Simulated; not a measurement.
# O6Ti2Hg2, a composed functional: a self-consistent calculation at fixed positions

Program: an electronic-structure code (development build), plane waves with its own PAW datasets. The cell is strained, with displaced atoms. It was generated, and needn't be a real material.

## Input

Lengths are in Å, energies in eV and positions fractional. Keys for the starting density, mixing and convergence are left out.

```yaml
crystal:
  lattice:
    - [2.649126, 4.587645, -0.000501]
    - [-2.648714, 4.587408, -0.000393]
    - [-2.648942, 1.528618, 4.466172]
  atoms:
    - { symbol: O, position: [0.660274, 0.057692, 0.748332] }
    - { symbol: O, position: [0.192349, 0.890166, 0.759086] }
    - { symbol: O, position: [0.78147, 0.530206, 0.730507] }
    - { symbol: O, position: [0.733953, 0.068044, 0.234817] }
    - { symbol: O, position: [0.27683, 0.931046, 0.235749] }
    - { symbol: O, position: [0.130708, 0.529224, 0.224996] }
    - { symbol: Ti, position: [0.992651, 0.019516, 0.97548] }
    - { symbol: Ti, position: [0.476107, 0.026101, 0.496642] }
    - { symbol: Hg, position: [0.271581, 0.486217, 0.778504] }
    - { symbol: Hg, position: [0.752187, 0.458397, 0.312578] }
kpoints:
  mp_grid: { grid: [4, 5, 4], shift: [0.5, 0.0, 0.0] }
magnetization:
  spin_polarized: false
scf:
  occupations: { method: gaussian, width: 0.134 }
  lower_state_search: "off"
hamiltonian:
  pseudopotentials: { kind: paw }
  xc: { exchange: r2scan, correlation: pbesol }
basis:
  ecutwfc: 500
```

## Result

- Free energy: -36123.4007 eV per cell, -3612.3401 eV per atom (its zero depends on the PAW datasets)
- Energy extrapolated to zero smearing: -36123.4007 eV per cell
- Valence electrons: 100
- k-points at the start of the run: 40
- Spin: not polarised

Electrons near each atom are the smooth valence density's integral over a sphere (radii in Å: O 0.95, Ti 1.40, Hg 1.40). The spheres may overlap, only waves up to 11 Å⁻¹ are summed, and the values aren't ionic charges.

| Atom | Electrons |
|---|---|
| O 1 | 5.82 |
| O 2 | 5.95 |
| O 3 | 5.78 |
| O 4 | 5.74 |
| O 5 | 5.80 |
| O 6 | 5.78 |
| Ti 7 | 12.82 |
| Ti 8 | 11.92 |
| Hg 9 | 18.72 |
| Hg 10 | 18.48 |

Long-wave Fourier components of the smooth valence density, as its integral over the cell times exp(-iG·r), in electrons:

| h k l | d, Å | Re | Im |
|---|---|---|---|
| 0 0 1 | 4.466 | -1.89 | 2.12 |
| 1 0 0 | 4.340 | 0.52 | 0.16 |
| 1 1 0 | 4.340 | 6.37 | 1.97 |
| 0 1 1 | 4.340 | 0.12 | 1.07 |
| 1 0 -1 | 3.786 | -3.01 | -5.37 |
| 0 1 0 | 3.785 | -4.31 | -4.06 |
| 1 1 1 | 3.785 | -5.33 | 8.34 |
| 1 1 -1 | 2.705 | 28.4 | 6.38 |
| 0 1 2 | 2.705 | 27.1 | -9.92 |
| 1 0 1 | 2.705 | 27.7 | -8.57 |
| 1 -1 -1 | 2.649 | 25.8 | 0.38 |
| 2 1 0 | 2.649 | 27.5 | -3.54 |
| 1 2 1 | 2.649 | 23.6 | -2.63 |
| 1 0 -2 | 2.314 | 2.49 | 0.30 |

This state isn't known to be the ground state.
